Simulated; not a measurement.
# KZn4P3, r2SCAN: a self-consistent calculation at fixed positions

Program: an electronic-structure code (development build), plane waves with its own PAW datasets. The cell is a known structure type with other elements put in, at an estimated volume, with no exact symmetry. It was generated, and needn't be a real material.

## Input

Lengths are in Å, energies in eV and positions fractional. Keys for the starting density, mixing and convergence are left out.

```yaml
crystal:
  lattice:
    - [4.15487803, 0.00729391, 0.00116219]
    - [-2.07112242, 3.6042311, 0.00884583]
    - [-0.00093835, -2.37458876, 11.68917796]
  atoms:
    - { symbol: K, position: [0.443827, 0.997147, 0.508802] }
    - { symbol: Zn, position: [0.333985, 0.581132, 0.904777] }
    - { symbol: Zn, position: [0.696698, 0.392663, 0.075731] }
    - { symbol: Zn, position: [0.221332, 0.313124, 0.289348] }
    - { symbol: Zn, position: [0.873791, 0.799249, 0.732181] }
    - { symbol: P, position: [0.258951, 0.474774, 0.702199] }
    - { symbol: P, position: [0.734507, 0.488989, 0.276699] }
    - { symbol: P, position: [0.97779, 0.933924, 0.990661] }
kpoints:
  mp_grid: { grid: [5, 5, 2], shift: [0.0, 0.5, 0.0] }
magnetization:
  spin_polarized: false
scf:
  occupations: { method: fermi_dirac }
  lower_state_search: "off"
hamiltonian:
  pseudopotentials: { kind: paw }
  xc: r2scan
basis:
  ecutwfc: 500
```

## Result

- Free energy: -17123.6562 eV per cell, -2140.4570 eV per atom (its zero depends on the PAW datasets)
- Energy extrapolated to zero smearing: -17123.6555 eV per cell
- Valence electrons: 72
- k-points at the start of the run: 26
- Spin: not polarised

Electrons near each atom are the smooth valence density's integral over a sphere (radii in Å: K 1.40, Zn 1.40, P 1.39). The spheres may overlap, only waves up to 11 Å⁻¹ are summed, and the values aren't ionic charges.

| Atom | Electrons |
|---|---|
| K 1 | 7.84 |
| Zn 2 | 11.21 |
| Zn 3 | 11.22 |
| Zn 4 | 11.63 |
| Zn 5 | 11.32 |
| P 6 | 4.67 |
| P 7 | 4.98 |
| P 8 | 4.50 |

Long-wave Fourier components of the smooth valence density, as the integral over the cell of the density times exp(-iG·r), in electrons:

| h k l | d, Å | Re | Im |
|---|---|---|---|
| 0 0 1 | 11.695 | 9.84 | 2.11 |
| 0 0 2 | 5.848 | -5.62 | 2.63 |
| 0 0 3 | 3.898 | 9.26 | 0.14 |
| 1 0 0 | 3.588 | -2.98 | -3.35 |
| 0 1 -1 | 3.587 | 7.08 | -4.67 |
| 1 -1 0 | 3.577 | 10.5 | -1.33 |
| 0 1 0 | 3.538 | -12.7 | -0.34 |
| 1 0 -1 | 3.530 | 2.17 | 1.72 |
| 1 -1 1 | 3.521 | -2.53 | 2.48 |
| 1 0 1 | 3.339 | -1.94 | 8.55 |
| 0 1 -2 | 3.330 | 7.99 | 2.38 |
| 1 -1 -1 | 3.329 | 6.36 | -2.24 |
| 0 1 1 | 3.215 | -35.1 | 5.80 |
| 1 0 -2 | 3.203 | -30.1 | 3.31 |

This state isn't known to be the ground state.
